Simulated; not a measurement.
# CuCoP2O7, r2SCAN: a self-consistent calculation at fixed positions

Program: an electronic-structure code (development build), plane waves with its own PAW datasets. The cell is a slab in vacuum. It was generated, and needn't be a real material.

## Input

Lengths are in Å, energies in eV and positions fractional. Keys for the starting density, mixing and convergence are left out.

```yaml
crystal:
  lattice:
    - [4.489936, 0.0, 0.0]
    - [0.976443, -5.293071, 0.0]
    - [0.0, 0.0, 13.18442]
  atoms:
    - { symbol: Cu, position: [0.642772, 0.617327, 0.126099] }
    - { symbol: Co, position: [0.569812, 0.075716, 0.260346] }
    - { symbol: P, position: [0.12887, 0.640779, 0.309159] }
    - { symbol: P, position: [0.097726, 0.07196, 0.081883] }
    - { symbol: O, position: [0.852873, 0.75682, 0.245055] }
    - { symbol: O, position: [0.330684, 0.424687, 0.255094] }
    - { symbol: O, position: [0.291518, 0.826548, 0.35808] }
    - { symbol: O, position: [0.00023, 0.38987, 0.357032] }
    - { symbol: O, position: [0.369075, 0.942221, 0.147435] }
    - { symbol: O, position: [0.96303, 0.907429, 0.017636] }
    - { symbol: O, position: [0.840588, 0.235263, 0.140722] }
kpoints:
  mp_grid: { grid: [4, 4, 1], shift: [0.0, 0.5, 0.0] }
magnetization:
  spin_polarized: false
scf:
  occupations: { method: fermi_dirac }
  lower_state_search: "off"
hamiltonian:
  pseudopotentials: { kind: paw }
  xc: r2scan
basis:
  ecutwfc: 500
```

## Result

- Free energy: -17254.1924 eV per cell, -1568.5629 eV per atom (its zero depends on the PAW datasets)
- Energy extrapolated to zero smearing: -17254.0708 eV per cell
- Valence electrons: 88
- k-points at the start of the run: 8
- Spin: not polarised

Electrons near each atom are the smooth valence density's integral over a sphere (radii in Å: Cu 1.40, Co 1.39, P 1.39, O 0.95). The spheres may overlap, only waves up to 11 Å⁻¹ are summed, and the values aren't ionic charges.

| Atom | Electrons |
|---|---|
| Cu 1 | 18.35 |
| Co 2 | 16.40 |
| P 3 | 9.47 |
| P 4 | 8.73 |
| O 5 | 5.96 |
| O 6 | 5.88 |
| O 7 | 5.86 |
| O 8 | 5.58 |
| O 9 | 5.90 |
| O 10 | 5.90 |
| O 11 | 5.86 |

Long-wave Fourier components of the smooth valence density, as its integral over the cell times exp(-iG·r), in electrons:

| h k l | d, Å | Re | Im |
|---|---|---|---|
| 0 0 1 | 13.184 | 20.0 | -67.5 |
| 0 0 2 | 6.592 | -27.5 | -17.5 |
| 0 1 0 | 5.293 | 5.48 | 9.67 |
| 0 1 1 | 4.912 | 7.22 | 3.78 |
| 0 1 -1 | 4.912 | -1.90 | 9.19 |
| 1 0 0 | 4.415 | -9.99 | 11.6 |
| 0 0 3 | 4.395 | -1.77 | 0.94 |
| 1 0 1 | 4.187 | 6.16 | 26.9 |
| 1 0 -1 | 4.187 | -11.2 | -0.52 |
| 0 1 2 | 4.127 | 3.68 | 7.06 |
| 0 1 -2 | 4.127 | -8.00 | 1.82 |
| 1 1 0 | 3.741 | -5.65 | -6.45 |
| 1 0 2 | 3.669 | 33.5 | 7.74 |
| 1 0 -2 | 3.669 | -1.85 | -13.1 |

This state isn't known to be the ground state.
